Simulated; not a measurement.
# CH3, a composed functional: a self-consistent calculation at fixed positions

Program: an electronic-structure code (development build), plane waves with its own PAW datasets. The system is an isolated atom, molecule or cluster in a periodic box.

## Input

Lengths are in Å, energies in eV and positions fractional. Keys for the starting density, mixing and convergence are left out.

```yaml
crystal:
  lattice:
    - [10.395167, 0.0, 0.0]
    - [0.0, 11.084215, 0.0]
    - [0.0, 0.0, 9.906477]
  atoms:
    - { symbol: C, position: [0.512851932, 0.487724589, 0.527273443], spin: 1.0 }
    - { symbol: H, position: [0.47172538, 0.574916806, 0.502747232] }
    - { symbol: H, position: [0.563903829, 0.455382043, 0.447730276] }
    - { symbol: H, position: [0.436096171, 0.425083194, 0.552269724] }
kpoints:
  mp_grid: { grid: [1, 1, 1], shift: [0.0, 0.0, 0.0] }
magnetization:
  spin_polarized: true
scf:
  occupations: { method: gaussian, width: 0.0589 }
hamiltonian:
  pseudopotentials: { kind: paw }
  xc: { exchange: rpbe, correlation: lyp }
basis:
  ecutwfc: 420
```

## Result

- Free energy: -298.8162 eV per cell, -74.7041 eV per atom (its zero depends on the PAW datasets)
- Energy extrapolated to zero smearing: -298.8162 eV per cell
- Valence electrons: 7
- k-points at the start of the run: 1
- Spin: collinear
- Total spin moment of the cell: about 1.0 μB

Electrons near each atom are the smooth valence density's integral over a sphere (radii in Å: C 1.06, H 0.66). The spheres may overlap, only waves up to 11 Å⁻¹ are summed, and the values aren't ionic charges. The spin moments are the program's own, from other spheres that don't overlap.

| Atom | Electrons | Spin moment, μB |
|---|---|---|
| C 1 | 4.26 | 0.15 |
| H 2 | 0.88 | 0.00 |
| H 3 | 0.97 | 0.00 |
| H 4 | 0.88 | 0.00 |

Long-wave Fourier components of the smooth valence density, as its integral over the cell times exp(-iG·r), in electrons:

| h k l | d, Å | Re | Im |
|---|---|---|---|
| 0 1 0 | 11.084 | -6.49 | -0.56 |
| 1 0 0 | 10.395 | -6.52 | 0.17 |
| 0 0 1 | 9.906 | -6.50 | 0.71 |
| 1 1 0 | 7.582 | 6.09 | 0.29 |
| 1 -1 0 | 7.582 | 6.02 | -0.69 |
| 0 1 1 | 7.386 | 6.12 | -0.16 |
| 0 1 -1 | 7.386 | 5.94 | 1.15 |
| 1 0 1 | 7.171 | 6.22 | -0.83 |
| 1 0 -1 | 7.171 | 5.91 | 0.52 |
| 1 1 1 | 6.021 | -5.89 | 0.30 |
| 1 1 -1 | 6.021 | -5.45 | -0.81 |
| 1 -1 1 | 6.021 | -5.66 | 1.30 |
| 1 -1 -1 | 6.021 | -5.55 | -0.07 |
| 0 2 0 | 5.542 | 5.17 | 0.97 |

This state isn't known to be the ground state.
